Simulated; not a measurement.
# Ho2Si4Co2, r2SCAN: a self-consistent calculation at fixed positions

Program: an electronic-structure code (development build), plane waves with its own PAW datasets. The cell matches entry 1541019 of the Crystallography Open Database, at 1.009 times its volume per atom.

## Input

Lengths are in Å, energies in eV and positions fractional. Keys for the starting density, mixing and convergence are left out.

```yaml
crystal:
  lattice:
    - [1.97166726, 8.04913601, 0.0]
    - [1.97166726, -8.04913601, 0.0]
    - [0.0, 0.0, -3.90522497]
  atoms:
    - { symbol: Ho, position: [0.108, 0.892, 0.75], spin: 4.0 }
    - { symbol: Ho, position: [0.892, 0.108, 0.25], spin: -4.0 }
    - { symbol: Si, position: [0.2534, 0.7466, 0.25], spin: 0.0 }
    - { symbol: Si, position: [0.7466, 0.2534, 0.75], spin: 0.0 }
    - { symbol: Si, position: [0.4581, 0.5419, 0.75], spin: 0.0 }
    - { symbol: Si, position: [0.5419, 0.4581, 0.25], spin: 0.0 }
    - { symbol: Co, position: [0.6801, 0.3199, 0.25], spin: 3.0 }
    - { symbol: Co, position: [0.3199, 0.6801, 0.75], spin: -3.0 }
kpoints:
  mp_grid: { grid: [5, 5, 5], shift: [0.5, 0.5, 0.0] }
magnetization:
  spin_polarized: true
scf:
  occupations: { method: fermi_dirac }
hamiltonian:
  pseudopotentials: { kind: paw }
  xc: r2scan
basis:
  ecutwfc: 500
```

## Result

- Free energy: -35489.1971 eV per cell, -4436.1496 eV per atom (its zero depends on the PAW datasets)
- Energy extrapolated to zero smearing: -35489.1246 eV per cell
- Valence electrons: 92
- k-points at the start of the run: 63 (the crystal's symmetry wasn't imposed)
- Spin: collinear
- Total spin moment of the cell: about 0.0 μB

Electrons near each atom are the smooth valence density's integral over a sphere (radii in Å: Ho 1.40, Si 1.40, Co 1.39). The spheres may overlap, only waves up to 11 Å⁻¹ are summed, and the values aren't ionic charges. The spin moments are the program's own, from other spheres that don't overlap.

| Atom | Electrons | Spin moment, μB |
|---|---|---|
| Ho 1 | 18.87 | 3.97 |
| Ho 2 | 18.87 | -3.97 |
| Si 3 | 3.94 | 0.00 |
| Si 4 | 3.94 | 0.00 |
| Si 5 | 3.70 | 0.00 |
| Si 6 | 3.70 | 0.00 |
| Co 7 | 17.49 | 0.06 |
| Co 8 | 17.49 | -0.06 |

Long-wave Fourier components of the smooth valence density, as its integral over the cell times exp(-iG·r), in electrons:

| h k l | d, Å | Re | Im |
|---|---|---|---|
| 1 -1 0 | 8.049 | -13.4 | 0.00 |
| 2 -2 0 | 4.025 | -28.5 | 0.00 |
| 0 1 0 | 3.830 | 8.51 | 0.00 |
| 1 0 0 | 3.830 | 8.51 | 0.00 |
| 1 -1 1 | 3.514 | 6.43 | 0.00 |
| 1 -1 -1 | 3.514 | -6.43 | 0.00 |
| 1 -2 0 | 3.178 | 11.2 | 0.00 |
| 2 -1 0 | 3.178 | 11.2 | 0.00 |
| 2 -2 1 | 2.803 | 32.9 | 0.00 |
| 2 -2 -1 | 2.803 | -32.9 | 0.00 |
| 0 1 1 | 2.735 | -36.3 | 0.00 |
| 0 1 -1 | 2.735 | 36.3 | 0.00 |
| 1 0 1 | 2.735 | 36.3 | 0.00 |
| 1 0 -1 | 2.735 | -36.3 | 0.00 |

This state isn't known to be the ground state. An open f shell has many self-consistent states, and a run often ends in a higher one.
